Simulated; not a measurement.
# F6In2, PBE: a self-consistent calculation at fixed positions

Program: an electronic-structure code (development build), plane waves with its own PAW datasets. The cell is strained, with displaced atoms. It was generated, and needn't be a real material.

## Input

Lengths are in Å, energies in eV and positions fractional. Keys for the starting density, mixing and convergence are left out.

```yaml
crystal:
  lattice:
    - [1.348886, -4.534023, 0.01428]
    - [0.051712, 2.527891, -3.944312]
    - [6.289253, 4.649641, -0.042757]
  atoms:
    - { symbol: F, position: [0.847042, 0.759588, 0.78221] }
    - { symbol: F, position: [0.314746, 0.346483, 0.769366] }
    - { symbol: F, position: [0.690093, 0.170926, 0.755954] }
    - { symbol: F, position: [0.195504, 0.2959, 0.232629] }
    - { symbol: F, position: [0.760334, 0.669393, 0.242313] }
    - { symbol: F, position: [0.376712, 0.83053, 0.226487] }
    - { symbol: In, position: [0.999698, 0.977383, 0.996694] }
    - { symbol: In, position: [0.461922, 0.54304, 0.465611] }
kpoints:
  mp_grid: { grid: [5, 5, 3], shift: [0.5, 0.0, 0.5] }
magnetization:
  spin_polarized: false
scf:
  occupations: { method: fermi_dirac }
  lower_state_search: "off"
hamiltonian:
  pseudopotentials: { kind: paw }
  xc: pbe
basis:
  ecutwfc: 420
```

## Result

- Free energy: -16042.1372 eV per cell, -2005.2672 eV per atom (its zero depends on the PAW datasets)
- Energy extrapolated to zero smearing: -16042.1057 eV per cell
- Valence electrons: 68
- k-points at the start of the run: 38
- Spin: not polarised

Electrons near each atom are the smooth valence density's integral over a sphere (radii in Å: F 0.96, In 1.40). The spheres may overlap, only waves up to 11 Å⁻¹ are summed, and the values aren't ionic charges.

| Atom | Electrons |
|---|---|
| F 1 | 6.67 |
| F 2 | 6.59 |
| F 3 | 6.61 |
| F 4 | 6.67 |
| F 5 | 6.65 |
| F 6 | 6.72 |
| In 7 | 11.22 |
| In 8 | 11.17 |

Long-wave Fourier components of the smooth valence density, as its integral over the cell times exp(-iG·r), in electrons:

| h k l | d, Å | Re | Im |
|---|---|---|---|
| 0 0 1 | 7.210 | 4.85 | -2.19 |
| 1 -1 -1 | 4.055 | -1.43 | -4.72 |
| 1 0 0 | 3.962 | -2.77 | -0.94 |
| 0 1 0 | 3.933 | -1.70 | 4.15 |
| 1 0 -1 | 3.824 | 26.3 | -1.00 |
| 0 1 1 | 3.780 | 26.2 | 3.36 |
| 1 -1 0 | 3.779 | 25.5 | 3.79 |
| 0 0 2 | 3.605 | -19.0 | 4.54 |
| 1 -1 -2 | 3.332 | 5.71 | -4.66 |
| 1 0 1 | 3.203 | 6.57 | 3.90 |
| 0 1 -1 | 3.199 | 6.04 | -3.38 |
| 1 0 -2 | 2.994 | 5.54 | -1.19 |
| 0 1 2 | 2.964 | 1.62 | -0.52 |
| 1 -1 1 | 2.915 | 5.86 | -5.10 |

This state isn't known to be the ground state.
